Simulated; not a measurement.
# SnAg2S4Ba, r2SCAN: a self-consistent calculation at fixed positions

Program: an electronic-structure code (development build), plane waves with its own PAW datasets. The cell is a known structure type with other elements put in, at an estimated volume. It was generated, and needn't be a real material.

## Input

Lengths are in Å, energies in eV and positions fractional. Keys for the starting density, mixing and convergence are left out.

```yaml
crystal:
  lattice:
    - [-3.440222, 3.440222, 4.039288]
    - [3.440222, -3.440222, 4.039288]
    - [3.440222, 3.440222, -4.039288]
  atoms:
    - { symbol: Sn, position: [0.5, 0.5, 0.0] }
    - { symbol: Ag, position: [0.75, 0.25, 0.5] }
    - { symbol: Ag, position: [0.25, 0.75, 0.5] }
    - { symbol: S, position: [0.5323, 0.5323, 0.3766] }
    - { symbol: S, position: [0.4677, 0.8443, 0.0] }
    - { symbol: S, position: [0.1557, 0.1557, 0.6234] }
    - { symbol: S, position: [0.8443, 0.4677, 0.0] }
    - { symbol: Ba, position: [0.0, 0.0, 0.0] }
kpoints:
  mp_grid: { grid: [4, 4, 4], shift: [0.0, 0.0, 0.0] }
magnetization:
  spin_polarized: false
scf:
  occupations: { method: fermi_dirac }
  lower_state_search: "off"
hamiltonian:
  pseudopotentials: { kind: paw }
  xc: r2scan
basis:
  ecutwfc: 500
```

## Result

- Free energy: -30840.6318 eV per cell, -3855.0790 eV per atom (its zero depends on the PAW datasets)
- Energy extrapolated to zero smearing: -30840.6318 eV per cell
- Valence electrons: 86
- k-points at the start of the run: 13
- Spin: not polarised

Electrons near each atom are the smooth valence density's integral over a sphere (radii in Å: Sn 1.40, Ag 1.40, S 1.32, Ba 1.40). The spheres may overlap, only waves up to 11 Å⁻¹ are summed, and the values aren't ionic charges.

| Atom | Electrons |
|---|---|
| Sn 1 | 12.93 |
| Ag 2 | 17.99 |
| Ag 3 | 17.99 |
| S 4 | 5.53 |
| S 5 | 5.53 |
| S 6 | 5.53 |
| S 7 | 5.53 |
| Ba 8 | 7.31 |

Long-wave Fourier components of the smooth valence density, as the integral over the cell of the density times exp(-iG·r), in electrons:

| h k l | d, Å | Re | Im |
|---|---|---|---|
| 0 1 0 | 5.238 | -8.58 | 0.00 |
| 0 1 -1 | 5.238 | -8.58 | 0.00 |
| 1 0 0 | 5.238 | -8.58 | 0.00 |
| 1 0 -1 | 5.238 | -8.58 | 0.00 |
| 0 0 1 | 4.865 | -12.4 | 0.00 |
| 1 -1 0 | 4.865 | -12.4 | 0.00 |
| 1 1 -1 | 4.039 | -20.7 | 0.00 |
| 1 -1 1 | 3.440 | 31.5 | 0.00 |
| 1 -1 -1 | 3.440 | 31.5 | 0.00 |
| 0 2 -1 | 3.108 | 37.3 | 9.00 |
| 1 1 0 | 3.108 | 37.3 | -9.00 |
| 1 1 -2 | 3.108 | 37.3 | -9.00 |
| 2 0 -1 | 3.108 | 37.3 | 9.00 |
| 0 1 1 | 2.876 | -3.17 | 5.44 |

This state isn't known to be the ground state.
